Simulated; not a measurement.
# K2H2F4C, PBE: a self-consistent calculation at fixed positions

Program: an electronic-structure code (development build), plane waves with its own PAW datasets. The cell is a crystal's, with a point defect. It was generated, and needn't be a real material.

## Input

Lengths are in Å, energies in eV and positions fractional. Keys for the starting density, mixing and convergence are left out.

```yaml
crystal:
  lattice:
    - [-2.85834, 2.86904, 3.419605]
    - [2.823054, -2.921842, 3.434189]
    - [2.801044, 2.864547, -3.463568]
  atoms:
    - { symbol: K, position: [0.996261, 0.995926, 0.988124] }
    - { symbol: K, position: [0.499776, 0.494187, 0.992839] }
    - { symbol: H, position: [0.494996, 0.002425, 0.501943] }
    - { symbol: H, position: [0.004622, 0.50238, 0.499966] }
    - { symbol: F, position: [0.640862, 0.145318, 0.785061] }
    - { symbol: F, position: [0.141203, 0.364302, 0.505133] }
    - { symbol: F, position: [0.376078, 0.863268, 0.228099] }
    - { symbol: F, position: [0.866954, 0.644043, 0.508117] }
    - { symbol: C, position: [0.647735, 0.19043, 0.332069] }
kpoints:
  mp_grid: { grid: [4, 4, 5], shift: [0.5, 0.0, 0.5] }
magnetization:
  spin_polarized: false
scf:
  occupations: { method: fermi_dirac }
hamiltonian:
  pseudopotentials: { kind: paw }
  xc: pbe
total_charge: 2
basis:
  ecutwfc: 420
```

## Result

- Free energy: -6592.9861 eV per cell, -732.5540 eV per atom (its zero depends on the PAW datasets)
- Energy extrapolated to zero smearing: -6592.9835 eV per cell
- Valence electrons: 50
- k-points at the start of the run: 40
- Spin: not polarised

Electrons near each atom are the smooth valence density's integral over a sphere (radii in Å: K 1.40, H 0.66, F 0.96, C 1.06). The spheres may overlap, only waves up to 11 Å⁻¹ are summed, and the values aren't ionic charges.

| Atom | Electrons |
|---|---|
| K 1 | 8.12 |
| K 2 | 8.15 |
| H 3 | 1.00 |
| H 4 | 0.96 |
| F 5 | 6.72 |
| F 6 | 6.69 |
| F 7 | 6.71 |
| F 8 | 6.71 |
| C 9 | 2.72 |

Long-wave Fourier components of the smooth valence density, as its integral over the cell times exp(-iG·r), in electrons:

| h k l | d, Å | Re | Im |
|---|---|---|---|
| 0 1 -1 | 4.431 | 1.62 | 1.65 |
| 1 0 -1 | 4.370 | -1.56 | -2.48 |
| 1 0 0 | 4.364 | -1.73 | 2.51 |
| 0 1 0 | 4.324 | 0.79 | -2.57 |
| 1 -1 0 | 4.056 | -1.01 | -0.59 |
| 0 0 1 | 3.974 | 0.12 | -0.84 |
| 1 1 -1 | 3.426 | 33.5 | -0.60 |
| 1 -1 1 | 2.866 | 8.08 | 2.17 |
| 1 -1 -1 | 2.812 | 7.41 | -1.98 |
| 0 2 -1 | 2.622 | 1.31 | -0.30 |
| 1 1 -2 | 2.619 | 0.86 | -2.48 |
| 2 0 -1 | 2.613 | 1.29 | 0.67 |
| 1 1 0 | 2.572 | 0.28 | 2.00 |
| 1 -2 1 | 2.417 | 13.5 | 0.66 |

This state isn't known to be the ground state.
